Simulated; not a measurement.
# KCsAg2Br4, PBE: a self-consistent calculation at fixed positions

Program: an electronic-structure code (development build), plane waves with its own PAW datasets. The cell is a crystal's, with a point defect. It was generated, and needn't be a real material.

## Input

Lengths are in Å, energies in eV and positions fractional. Keys for the starting density, mixing and convergence are left out.

```yaml
crystal:
  lattice:
    - [-0.022137, 4.4823, 0.04225]
    - [10.169293, -2.289276, 0.040886]
    - [-0.037074, -0.054916, -6.306869]
  atoms:
    - { symbol: K, position: [0.586994, 0.160018, 0.749657] }
    - { symbol: Cs, position: [0.422648, 0.84471, 0.244958] }
    - { symbol: Ag, position: [0.206475, 0.405906, 0.265093] }
    - { symbol: Ag, position: [0.814199, 0.596007, 0.773896] }
    - { symbol: Br, position: [0.941483, 0.850688, 0.767436] }
    - { symbol: Br, position: [0.075594, 0.149611, 0.237305] }
    - { symbol: Br, position: [0.206722, 0.44386, 0.785659] }
    - { symbol: Br, position: [0.788773, 0.555279, 0.251266] }
kpoints:
  mp_grid: { grid: [4, 2, 3], shift: [0.5, 0.5, 0.5] }
magnetization:
  spin_polarized: false
scf:
  occupations: { method: fermi_dirac }
  lower_state_search: "off"
hamiltonian:
  pseudopotentials: { kind: paw }
  xc: pbe
basis:
  ecutwfc: 420
```

## Result

- Free energy: -33530.6070 eV per cell, -4191.3259 eV per atom (its zero depends on the PAW datasets)
- Energy extrapolated to zero smearing: -33530.6070 eV per cell
- Valence electrons: 84
- k-points at the start of the run: 12
- Spin: not polarised

Electrons near each atom are the smooth valence density's integral over a sphere (radii in Å: K 1.40, Cs 1.40, Ag 1.40, Br 1.40). The spheres may overlap, only waves up to 11 Å⁻¹ are summed, and the values aren't ionic charges.

| Atom | Electrons |
|---|---|
| K 1 | 7.76 |
| Cs 2 | 6.68 |
| Ag 3 | 17.93 |
| Ag 4 | 17.93 |
| Br 5 | 6.09 |
| Br 6 | 6.08 |
| Br 7 | 6.08 |
| Br 8 | 6.08 |

Long-wave Fourier components of the smooth valence density, as its integral over the cell times exp(-iG·r), in electrons:

| h k l | d, Å | Re | Im |
|---|---|---|---|
| 0 1 0 | 10.157 | -25.8 | -0.27 |
| 0 0 1 | 6.306 | 3.50 | 0.47 |
| 0 1 -1 | 5.387 | 11.5 | 1.43 |
| 0 1 1 | 5.329 | -13.6 | 2.84 |
| 0 2 0 | 5.079 | 11.6 | -0.91 |
| 1 -1 0 | 4.386 | 6.65 | -1.34 |
| 1 0 0 | 4.367 | 11.2 | -0.13 |
| 0 2 -1 | 3.979 | -22.9 | -1.10 |
| 0 2 1 | 3.932 | 24.1 | -3.83 |
| 1 -2 0 | 3.754 | -25.4 | -0.54 |
| 1 1 0 | 3.720 | -26.6 | 3.14 |
| 1 -1 -1 | 3.626 | -27.3 | 1.01 |
| 1 0 -1 | 3.625 | 28.5 | 1.73 |
| 1 -1 1 | 3.575 | 28.3 | -6.02 |

This state isn't known to be the ground state.
